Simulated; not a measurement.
# IS, RPBE: a self-consistent calculation at fixed positions

Program: an electronic-structure code (development build), plane waves with its own PAW datasets. The cell is a known structure type with other elements put in, at an estimated volume, with no exact symmetry. It was generated, and needn't be a real material.

## Input

Lengths are in Å, energies in eV and positions fractional. Keys for the starting density, mixing and convergence are left out.

```yaml
crystal:
  lattice:
    - [0.05338291, 3.08301209, 3.03861216]
    - [3.16112375, -0.04224887, 3.13424394]
    - [3.14294138, 3.1604625, -0.0240675]
  atoms:
    - { symbol: I, position: [0.98689, 0.992542, 0.004179] }
    - { symbol: S, position: [0.258647, 0.243192, 0.230248] }
kpoints:
  mp_grid: { grid: [5, 5, 5], shift: [0.5, 0.0, 0.5] }
magnetization:
  spin_polarized: false
scf:
  occupations: { method: cold, width: 0.0109 }
  lower_state_search: "off"
hamiltonian:
  pseudopotentials: { kind: paw }
  xc: rpbe
basis:
  ecutwfc: 420
```

## Result

- Free energy: -8425.2540 eV per cell, -4212.6270 eV per atom (its zero depends on the PAW datasets)
- Energy extrapolated to zero smearing: -8425.2539 eV per cell
- Valence electrons: 23
- k-points at the start of the run: 63
- Spin: not polarised

Electrons near each atom are the smooth valence density's integral over a sphere (radii in Å: I 1.40, S 1.32). The spheres may overlap, only waves up to 11 Å⁻¹ are summed, and the values aren't ionic charges.

| Atom | Electrons |
|---|---|
| I 1 | 15.01 |
| S 2 | 5.19 |

Long-wave Fourier components of the smooth valence density, as its integral over the cell times exp(-iG·r), in electrons:

| h k l | d, Å | Re | Im |
|---|---|---|---|
| 0 1 0 | 3.665 | 11.8 | -2.87 |
| 0 0 1 | 3.636 | 12.0 | -3.66 |
| 1 1 1 | 3.599 | 11.1 | 4.51 |
| 1 0 0 | 3.518 | 11.1 | -2.33 |
| 1 0 1 | 3.141 | 7.66 | 0.41 |
| 0 1 1 | 3.125 | 7.68 | -0.28 |
| 1 1 0 | 3.096 | 7.52 | 1.39 |
| 0 1 -1 | 2.249 | 8.69 | 0.45 |
| 1 1 2 | 2.228 | 8.56 | 0.85 |
| 1 2 1 | 2.225 | 8.53 | 1.30 |
| 1 -1 0 | 2.202 | 8.55 | 0.13 |
| 1 0 -1 | 2.174 | 8.30 | 0.57 |
| 2 1 1 | 2.164 | 8.22 | 1.39 |
| 1 0 2 | 1.913 | 5.97 | 0.78 |

This state isn't known to be the ground state.
